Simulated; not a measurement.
# Ba2O6MnW, PBE +U: a self-consistent calculation at fixed positions

Program: an electronic-structure code (development build), plane waves with its own PAW datasets. The cell is strained, with displaced atoms. It was generated, and needn't be a real material.

## Input

Lengths are in Å, energies in eV and positions fractional. Keys for the starting density, mixing and convergence are left out.

```yaml
crystal:
  lattice:
    - [0.07627, 4.069258, 4.080318]
    - [4.193027, -0.002717, 4.159305]
    - [4.122946, 4.078163, 0.067365]
  atoms:
    - { symbol: Ba, position: [0.245954, 0.24856, 0.243967] }
    - { symbol: Ba, position: [0.729157, 0.765461, 0.748741] }
    - { symbol: O, position: [0.673852, 0.296681, 0.247577] }
    - { symbol: O, position: [0.232649, 0.735081, 0.260663] }
    - { symbol: O, position: [0.263136, 0.731519, 0.749352] }
    - { symbol: O, position: [0.771051, 0.212573, 0.767396] }
    - { symbol: O, position: [0.224235, 0.254505, 0.70964] }
    - { symbol: O, position: [0.754097, 0.781065, 0.237964] }
    - { symbol: Mn, position: [0.017519, 0.034019, 0.957967], spin: 4.5 }
    - { symbol: W, position: [0.506447, 0.479245, 0.555463], spin: 1.0 }
kpoints:
  mp_grid: { grid: [4, 4, 4], shift: [0.5, 0.5, 0.0] }
magnetization:
  spin_polarized: true
scf:
  occupations: { method: fermi_dirac, width: 0.1403 }
  lower_state_search: "off"
hamiltonian:
  pseudopotentials: { kind: paw }
  xc: pbe
  hubbard:
    projectors: all-electron-ortho-atomic
    sites: [{ species: Mn, l: d, u_eff: 5.03 }]
basis:
  ecutwfc: 420
```

## Result

- Free energy: -29590.9072 eV per cell, -2959.0907 eV per atom (its zero depends on the PAW datasets)
- Energy extrapolated to zero smearing: -29590.8322 eV per cell
- Valence electrons: 85
- k-points at the start of the run: 32
- Spin: collinear
- Total spin moment of the cell: about 4.7 μB

Electrons near each atom are the smooth valence density's integral over a sphere (radii in Å: Ba 1.40, O 0.95, Mn 1.40, W 1.40). The spheres may overlap, only waves up to 11 Å⁻¹ are summed, and the values aren't ionic charges. The spin moments are the program's own, from other spheres that don't overlap.

| Atom | Electrons | Spin moment, μB |
|---|---|---|
| Ba 1 | 7.43 | 0.01 |
| Ba 2 | 7.41 | 0.00 |
| O 3 | 5.62 | 0.02 |
| O 4 | 5.59 | -0.02 |
| O 5 | 5.76 | 0.03 |
| O 6 | 5.79 | 0.00 |
| O 7 | 5.76 | -0.01 |
| O 8 | 5.58 | 0.00 |
| Mn 9 | 15.30 | 3.42 |
| W 10 | 12.67 | 0.15 |

Eigenvalues of the Hubbard occupation matrices (spin up; spin down):

- Mn 9 3d: 0.76 0.97 0.98 0.99 0.99; 0.05 0.07 0.08 0.10 0.18

Long-wave Fourier components of the smooth valence density, as the integral over the cell of the density times exp(-iG·r), in electrons:

| h k l | d, Å | Re | Im |
|---|---|---|---|
| 0 1 0 | 4.784 | 2.15 | -3.71 |
| 1 1 1 | 4.780 | 6.90 | 2.16 |
| 0 0 1 | 4.677 | 1.98 | 6.24 |
| 1 0 0 | 4.663 | 0.94 | -1.55 |
| 0 1 1 | 4.118 | 20.8 | 0.94 |
| 1 1 0 | 4.084 | 20.2 | -0.14 |
| 1 0 1 | 4.075 | 19.1 | 2.65 |
| 1 2 1 | 2.953 | 14.9 | -1.94 |
| 1 1 2 | 2.899 | 12.3 | 0.05 |
| 1 -1 0 | 2.894 | 15.8 | 1.54 |
| 0 1 -1 | 2.889 | 12.9 | -2.54 |
| 2 1 1 | 2.881 | 13.8 | -2.36 |
| 1 0 -1 | 2.849 | 13.6 | -1.32 |
| 1 2 2 | 2.504 | 8.85 | 3.23 |

This state isn't known to be the ground state.
